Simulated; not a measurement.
# Tb3Mn3SiGa2, RPBE +U: a self-consistent calculation at fixed positions

Program: an electronic-structure code (development build), plane waves with its own PAW datasets. The cell is strained, with displaced atoms. It was generated, and needn't be a real material.

## Input

Lengths are in Å, energies in eV and positions fractional. Keys for the starting density, mixing and convergence are left out.

```yaml
crystal:
  lattice:
    - [6.734865, -0.187493, -0.277935]
    - [-3.529806, 6.122785, 0.049635]
    - [-0.169942, -0.063071, 4.29747]
  atoms:
    - { symbol: Tb, position: [0.535119, 0.993294, 0.525902] }
    - { symbol: Tb, position: [0.435422, 0.386417, 0.489882] }
    - { symbol: Tb, position: [0.960256, 0.544928, 0.478575] }
    - { symbol: Mn, position: [0.243277, 0.997236, 0.975644] }
    - { symbol: Mn, position: [0.72177, 0.768325, 0.99283] }
    - { symbol: Mn, position: [0.982442, 0.20717, 0.018111] }
    - { symbol: Si, position: [0.969528, 0.000663, 0.506849] }
    - { symbol: Ga, position: [0.370213, 0.698762, 0.981208] }
    - { symbol: Ga, position: [0.647146, 0.315906, 0.023127] }
kpoints:
  mp_grid: { grid: [3, 3, 4], shift: [0.0, 0.0, 0.0] }
magnetization:
  spin_polarized: false
scf:
  occupations: { method: fermi_dirac }
hamiltonian:
  pseudopotentials: { kind: paw }
  xc: rpbe
  hubbard:
    projectors: all-electron-ortho-atomic
    sites:
      - { species: Mn, l: d, u_eff: 4.65 }
      - { species: Tb, l: f, u_eff: 2.32 }
basis:
  ecutwfc: 420
```

## Result

- Free energy: -49757.9110 eV per cell, -5528.6568 eV per atom (its zero depends on the PAW datasets)
- Energy extrapolated to zero smearing: -49757.7022 eV per cell
- Valence electrons: 132
- k-points at the start of the run: 19
- Spin: not polarised

Electrons near each atom are the smooth valence density's integral over a sphere (radii in Å: Tb 1.40, Mn 1.40, Si 1.40, Ga 1.40). The spheres may overlap, only waves up to 11 Å⁻¹ are summed, and the values aren't ionic charges.

| Atom | Electrons |
|---|---|
| Tb 1 | 17.01 |
| Tb 2 | 16.95 |
| Tb 3 | 16.91 |
| Mn 4 | 14.38 |
| Mn 5 | 14.51 |
| Mn 6 | 14.29 |
| Si 7 | 3.36 |
| Ga 8 | 12.44 |
| Ga 9 | 12.47 |

Eigenvalues of the Hubbard occupation matrices (for one spin):

- Tb 1 4f: 0.07 0.08 0.10 0.99 0.99 0.99 0.99
- Tb 2 4f: 0.07 0.09 0.10 0.99 0.99 0.99 0.99
- Tb 3 4f: 0.05 0.07 0.13 0.99 0.99 1.00 1.00
- Mn 4 3d: 0.08 0.13 0.88 0.89 0.91
- Mn 5 3d: 0.10 0.14 0.86 0.88 0.92
- Mn 6 3d: 0.08 0.10 0.88 0.91 0.92

Long-wave Fourier components of the smooth valence density, as its integral over the cell times exp(-iG·r), in electrons:

| h k l | d, Å | Re | Im |
|---|---|---|---|
| 0 1 0 | 6.020 | 1.51 | -4.52 |
| 1 -1 0 | 6.008 | -7.30 | -4.65 |
| 1 0 0 | 5.726 | -15.7 | 3.84 |
| 0 0 1 | 4.285 | 12.9 | 0.34 |
| 1 -1 -1 | 3.587 | 14.3 | 11.0 |
| 1 0 -1 | 3.581 | 4.38 | 4.88 |
| 0 1 -1 | 3.546 | 20.6 | -0.80 |
| 1 -2 0 | 3.533 | 5.24 | 8.43 |
| 0 1 1 | 3.438 | 11.7 | 11.4 |
| 1 -1 1 | 3.398 | 11.6 | 9.16 |
| 1 1 0 | 3.362 | -6.20 | -9.74 |
| 2 -1 0 | 3.355 | -5.62 | 3.65 |
| 1 0 1 | 3.298 | 10.1 | -3.32 |
| 0 2 0 | 3.010 | 1.93 | 4.92 |

This state isn't known to be the ground state.
